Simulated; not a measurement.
# Pb2Sb2O4Cl2, r2SCAN: a self-consistent calculation at fixed positions

Program: an electronic-structure code (development build), plane waves with its own PAW datasets. The cell is strained, with displaced atoms. It was generated, and needn't be a real material.

## Input

Lengths are in Å, energies in eV and positions fractional. Keys for the starting density, mixing and convergence are left out.

```yaml
crystal:
  lattice:
    - [5.42149, -0.009276, 0.032352]
    - [2.720881, -6.133071, -0.053488]
    - [-0.031457, -0.06199, -5.433675]
  atoms:
    - { symbol: Pb, position: [0.401677, 0.244516, 0.790551] }
    - { symbol: Pb, position: [0.588858, 0.778513, 0.2681] }
    - { symbol: Sb, position: [0.042038, 0.819316, 0.753909] }
    - { symbol: Sb, position: [0.928586, 0.181939, 0.232374] }
    - { symbol: O, position: [0.180784, 0.998174, 0.03056] }
    - { symbol: O, position: [0.75665, 0.007838, 0.529159] }
    - { symbol: O, position: [0.793402, 0.016451, 0.021801] }
    - { symbol: O, position: [0.197169, 0.982592, 0.479824] }
    - { symbol: Cl, position: [0.725409, 0.493245, 0.735218] }
    - { symbol: Cl, position: [0.284539, 0.502537, 0.222825] }
kpoints:
  mp_grid: { grid: [4, 3, 4], shift: [0.0, 0.0, 0.0] }
magnetization:
  spin_polarized: false
scf:
  occupations: { method: fermi_dirac }
  lower_state_search: "off"
hamiltonian:
  pseudopotentials: { kind: paw }
  xc: r2scan
basis:
  ecutwfc: 500
```

## Result

- Free energy: -41282.6614 eV per cell, -4128.2661 eV per atom (its zero depends on the PAW datasets)
- Energy extrapolated to zero smearing: -41282.6614 eV per cell
- Valence electrons: 96
- k-points at the start of the run: 26
- Spin: not polarised

Electrons near each atom are the smooth valence density's integral over a sphere (radii in Å: Pb 1.40, Sb 1.40, O 0.95, Cl 1.28). The spheres may overlap, only waves up to 11 Å⁻¹ are summed, and the values aren't ionic charges.

| Atom | Electrons |
|---|---|
| Pb 1 | 11.84 |
| Pb 2 | 11.86 |
| Sb 3 | 13.20 |
| Sb 4 | 13.75 |
| O 5 | 5.87 |
| O 6 | 5.75 |
| O 7 | 5.83 |
| O 8 | 5.75 |
| Cl 9 | 6.23 |
| Cl 10 | 6.25 |

Long-wave Fourier components of the smooth valence density, as its integral over the cell times exp(-iG·r), in electrons:

| h k l | d, Å | Re | Im |
|---|---|---|---|
| 0 1 0 | 6.127 | 23.6 | -0.58 |
| 0 0 1 | 5.432 | 3.56 | -1.73 |
| 1 1 0 | 4.964 | 12.5 | 2.59 |
| 1 0 0 | 4.951 | 8.05 | 2.16 |
| 0 1 1 | 4.112 | -0.43 | -7.73 |
| 0 1 -1 | 4.020 | 0.57 | -2.30 |
| 1 0 -1 | 3.696 | -4.72 | -3.20 |
| 1 1 -1 | 3.667 | 22.5 | 4.42 |
| 1 1 1 | 3.662 | -18.9 | 1.37 |
| 1 0 1 | 3.623 | 8.18 | -1.81 |
| 1 2 0 | 3.268 | 10.1 | -1.23 |
| 1 -1 0 | 3.257 | 13.6 | 1.28 |
| 0 2 0 | 3.064 | -0.98 | 2.14 |
| 1 -1 -1 | 2.825 | -31.0 | -2.28 |

This state isn't known to be the ground state.
